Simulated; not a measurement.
# I10Nb2Br, r2SCAN: a self-consistent calculation at fixed positions

Program: an electronic-structure code (development build), plane waves with its own PAW datasets. The cell is a crystal's, with a point defect. It was generated, and needn't be a real material.

## Input

Lengths are in Å, energies in eV and positions fractional. Keys for the starting density, mixing and convergence are left out.

```yaml
crystal:
  lattice:
    - [7.673992, -0.003409, -0.001534]
    - [-3.413692, 9.863856, -0.001171]
    - [-3.111463, -1.196304, 6.212743]
  atoms:
    - { symbol: I, position: [0.391135, 0.147082, 0.878957] }
    - { symbol: I, position: [0.623678, 0.853429, 0.141887] }
    - { symbol: I, position: [0.181724, 0.438382, 0.912935] }
    - { symbol: I, position: [0.829874, 0.557892, 0.094993] }
    - { symbol: I, position: [0.005485, 0.247269, 0.325802] }
    - { symbol: I, position: [0.003804, 0.747363, 0.684115] }
    - { symbol: Nb, position: [0.218103, 0.22026, 0.100101], spin: 1.0 }
    - { symbol: Nb, position: [0.758888, 0.769786, 0.886265], spin: 1.0 }
    - { symbol: I, position: [0.193121, 0.943295, 0.252129] }
    - { symbol: I, position: [0.81845, 0.050653, 0.771306] }
    - { symbol: I, position: [0.587336, 0.334102, 0.461477] }
    - { symbol: I, position: [0.398524, 0.650025, 0.522001] }
    - { symbol: Br, position: [0.622942, 0.091796, 0.243559] }
kpoints:
  mp_grid: { grid: [3, 2, 3], shift: [0.5, 0.0, 0.0] }
magnetization:
  spin_polarized: true
scf:
  occupations: { method: fermi_dirac }
hamiltonian:
  pseudopotentials: { kind: paw }
  xc: r2scan
basis:
  ecutwfc: 500
```

## Result

- Free energy: -87202.3108 eV per cell, -6707.8701 eV per atom (its zero depends on the PAW datasets)
- Energy extrapolated to zero smearing: -87202.2048 eV per cell
- Valence electrons: 203
- k-points at the start of the run: 10
- Spin: collinear

Electrons near each atom are the smooth valence density's integral over a sphere (radii in Å: I 1.40, Nb 1.40, Br 1.40). The spheres may overlap, only waves up to 11 Å⁻¹ are summed, and the values aren't ionic charges. The spin moments are the program's own, from other spheres that don't overlap.

| Atom | Electrons | Spin moment, μB |
|---|---|---|
| I 1 | 15.14 | -0.16 |
| I 2 | 15.13 | -0.02 |
| I 3 | 15.10 | -0.02 |
| I 4 | 15.08 | -0.02 |
| I 5 | 15.12 | -0.13 |
| I 6 | 15.08 | -0.01 |
| Nb 7 | 11.15 | 0.51 |
| Nb 8 | 11.02 | -0.09 |
| I 9 | 15.10 | -0.04 |
| I 10 | 15.14 | -0.01 |
| I 11 | 15.11 | -0.04 |
| I 12 | 15.09 | 0.00 |
| Br 13 | 6.25 | -0.28 |

Long-wave Fourier components of the smooth valence density, as its integral over the cell times exp(-iG·r), in electrons:

| h k l | d, Å | Re | Im |
|---|---|---|---|
| 0 1 0 | 9.684 | 11.3 | -3.98 |
| 1 -1 0 | 6.579 | 17.6 | 1.76 |
| 1 0 0 | 6.389 | 6.56 | 2.25 |
| 0 0 1 | 6.212 | 21.9 | -7.97 |
| 1 0 -1 | 6.133 | 15.0 | -3.14 |
| 0 1 -1 | 5.747 | 23.3 | 3.28 |
| 1 -1 -1 | 5.635 | 17.7 | -5.25 |
| 0 2 0 | 4.842 | -20.7 | -6.26 |
| 0 1 1 | 4.829 | -4.84 | -5.69 |
| 1 1 -1 | 4.822 | -18.0 | -1.37 |
| 1 -2 0 | 4.820 | 2.41 | -1.25 |
| 1 1 0 | 4.602 | -22.7 | 6.43 |
| 0 2 -1 | 4.227 | -1.38 | 0.58 |
| 1 -2 -1 | 4.162 | -10.2 | -0.74 |

This state isn't known to be the ground state.
